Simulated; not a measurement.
# LuKSe2, a composed functional: a self-consistent calculation at fixed positions

Program: an electronic-structure code (development build), plane waves with its own PAW datasets. The cell is a known structure type with other elements put in, at an estimated volume. It was generated, and needn't be a real material.

## Input

Lengths are in Å, energies in eV and positions fractional. Keys for the starting density, mixing and convergence are left out.

```yaml
crystal:
  lattice:
    - [4.05134, 0.0, 0.0]
    - [-2.02567, 3.508569, 0.0]
    - [-2.02567, 1.169523, 7.479262]
  atoms:
    - { symbol: Lu, position: [0.5, 0.5, 0.5] }
    - { symbol: K, position: [0.0, 0.0, 0.0] }
    - { symbol: Se, position: [0.23369, 0.76631, 0.70107] }
    - { symbol: Se, position: [0.76631, 0.23369, 0.29893] }
kpoints:
  mp_grid: { grid: [3, 3, 2], shift: [0, 0, 0] }
magnetization:
  spin_polarized: false
scf:
  occupations: { method: fermi_dirac }
hamiltonian:
  pseudopotentials: { kind: paw }
  xc:
    exchange: pbe
    correlation: pbe
    exx: { coeff: 0.106, omega: 0.104 }
basis:
  ecutwfc: 420
```

## Result

The hybrid ran on the mesh above. Its free energy and density were then corrected to a 5×5×3 mesh, by adding the change that a PBE run showed between the two meshes.

- Free energy: -27216.9359 eV per cell, -6804.2340 eV per atom (its zero depends on the PAW datasets)
- Valence electrons: 66
- k-points at the start of the run: 8
- Spin: not polarised

Electrons near each atom are the smooth valence density's integral over a sphere (radii in Å: Lu 1.40, K 1.40, Se 1.40). The spheres may overlap, only waves up to 11 Å⁻¹ are summed, and the values aren't ionic charges.

| Atom | Electrons |
|---|---|
| Lu 1 | 22.85 |
| K 2 | 7.89 |
| Se 3 | 15.19 |
| Se 4 | 15.19 |

Long-wave Fourier components of the smooth valence density, as its integral over the cell times exp(-iG·r), in electrons:

| h k l | d, Å | Re | Im |
|---|---|---|---|
| 0 0 1 | 7.479 | -24.3 | 0.00 |
| 0 0 2 | 3.740 | 4.76 | 0.00 |
| 1 0 0 | 3.466 | -10.3 | 0.00 |
| 1 -1 -1 | 3.466 | -10.3 | 0.00 |
| 0 1 0 | 3.466 | -10.3 | 0.00 |
| 1 0 -1 | 3.349 | 0.76 | 0.00 |
| 1 -1 0 | 3.349 | 0.76 | 0.00 |
| 0 1 1 | 3.349 | 0.76 | 0.00 |
| 0 1 -1 | 2.975 | 42.1 | 0.00 |
| 1 0 1 | 2.975 | 42.1 | 0.00 |
| 1 -1 -2 | 2.975 | 42.1 | 0.00 |
| 0 1 2 | 2.764 | -1.53 | 0.00 |
| 1 0 -2 | 2.764 | -1.53 | 0.00 |
| 1 -1 1 | 2.764 | -1.53 | 0.00 |

This state isn't known to be the ground state.
